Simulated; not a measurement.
# Mn8Co8Si8, r2SCAN: a self-consistent calculation at fixed positions

Program: an electronic-structure code (development build), plane waves with its own PAW datasets. The cell is disordered. It was generated, and needn't be a real material.

## Input

Lengths are in Å, energies in eV and positions fractional. Keys for the starting density, mixing and convergence are left out.

```yaml
crystal:
  lattice:
    - [8.635132, 1.030185, -0.11248]
    - [0.931396, 6.297981, -0.492015]
    - [-0.31437, -1.952063, 6.192209]
  atoms:
    - { symbol: Mn, position: [0.106986, 0.791428, 0.17694] }
    - { symbol: Mn, position: [0.138467, 0.370515, 0.632818] }
    - { symbol: Mn, position: [0.858821, 0.665497, 0.98197] }
    - { symbol: Mn, position: [0.531922, 0.845537, 0.299711] }
    - { symbol: Mn, position: [0.699501, 0.072616, 0.205533] }
    - { symbol: Mn, position: [0.231413, 0.346691, 0.010617] }
    - { symbol: Mn, position: [0.007768, 0.350122, 0.232995] }
    - { symbol: Mn, position: [0.161339, 0.925709, 0.878167] }
    - { symbol: Co, position: [0.902601, 0.67952, 0.614975] }
    - { symbol: Co, position: [0.454147, 0.003433, 0.987688] }
    - { symbol: Co, position: [0.2682, 0.098788, 0.276674] }
    - { symbol: Co, position: [0.716068, 0.456829, 0.211219] }
    - { symbol: Co, position: [0.413809, 0.376541, 0.764814] }
    - { symbol: Co, position: [0.87611, 0.277829, 0.509016] }
    - { symbol: Co, position: [0.593633, 0.414235, 0.537958] }
    - { symbol: Co, position: [0.216453, 0.569766, 0.418116] }
    - { symbol: Si, position: [0.602968, 0.582388, 0.926535] }
    - { symbol: Si, position: [0.378312, 0.80738, 0.628477] }
    - { symbol: Si, position: [0.639594, 0.777562, 0.713875] }
    - { symbol: Si, position: [0.813938, 0.102486, 0.903773] }
    - { symbol: Si, position: [0.98735, 0.264727, 0.841803] }
    - { symbol: Si, position: [0.641228, 0.08318, 0.628704] }
    - { symbol: Si, position: [0.016307, 0.935146, 0.549319] }
    - { symbol: Si, position: [0.45462, 0.449277, 0.228027] }
kpoints:
  mp_grid: { grid: [2, 3, 3], shift: [0.0, 0.0, 0.5] }
magnetization:
  spin_polarized: false
scf:
  occupations: { method: fermi_dirac }
  lower_state_search: "off"
hamiltonian:
  pseudopotentials: { kind: paw }
  xc: r2scan
basis:
  ecutwfc: 500
```

## Result

- Free energy: -77378.6308 eV per cell, -3224.1096 eV per atom (its zero depends on the PAW datasets)
- Energy extrapolated to zero smearing: -77378.0161 eV per cell
- Valence electrons: 288
- k-points at the start of the run: 10
- Spin: not polarised

Electrons near each atom are the smooth valence density's integral over a sphere (radii in Å: Mn 1.40, Co 1.39, Si 1.40). The spheres may overlap, only waves up to 11 Å⁻¹ are summed, and the values aren't ionic charges.

| Atom | Electrons |
|---|---|
| Mn 1 | 14.44 |
| Mn 2 | 14.67 |
| Mn 3 | 14.62 |
| Mn 4 | 14.70 |
| Mn 5 | 14.68 |
| Mn 6 | 14.88 |
| Mn 7 | 14.66 |
| Mn 8 | 14.68 |
| Co 9 | 16.92 |
| Co 10 | 17.05 |
| Co 11 | 16.65 |
| Co 12 | 17.05 |
| Co 13 | 16.79 |
| Co 14 | 16.99 |
| Co 15 | 17.32 |
| Co 16 | 17.03 |
| Si 17 | 3.90 |
| Si 18 | 3.61 |
| Si 19 | 4.20 |
| Si 20 | 3.88 |
| Si 21 | 4.37 |
| Si 22 | 3.89 |
| Si 23 | 3.85 |
| Si 24 | 3.62 |

Long-wave Fourier components of the smooth valence density, as the integral over the cell of the density times exp(-iG·r), in electrons:

| h k l | d, Å | Re | Im |
|---|---|---|---|
| 1 0 0 | 8.392 | 9.54 | -11.6 |
| 0 0 1 | 6.021 | -3.73 | -27.6 |
| 0 1 0 | 5.734 | -27.8 | -21.8 |
| 1 1 0 | 5.391 | -25.5 | -4.10 |
| 0 1 -1 | 5.213 | 38.2 | 27.4 |
| 1 1 -1 | 4.943 | -1.38 | -2.08 |
| 1 0 1 | 4.900 | -2.09 | -11.9 |
| 1 0 -1 | 4.885 | -15.3 | -15.3 |
| 1 -1 0 | 4.271 | -11.9 | -20.5 |
| 2 0 0 | 4.196 | -12.1 | -14.0 |
| 1 -1 1 | 4.046 | 19.4 | 12.1 |
| 2 1 0 | 3.869 | 10.6 | 12.7 |
| 2 1 -1 | 3.690 | -17.4 | 9.42 |
| 0 1 1 | 3.554 | 34.9 | -2.76 |

This state isn't known to be the ground state. Spin polarisation was switched off, and a magnetic state may lie much lower.
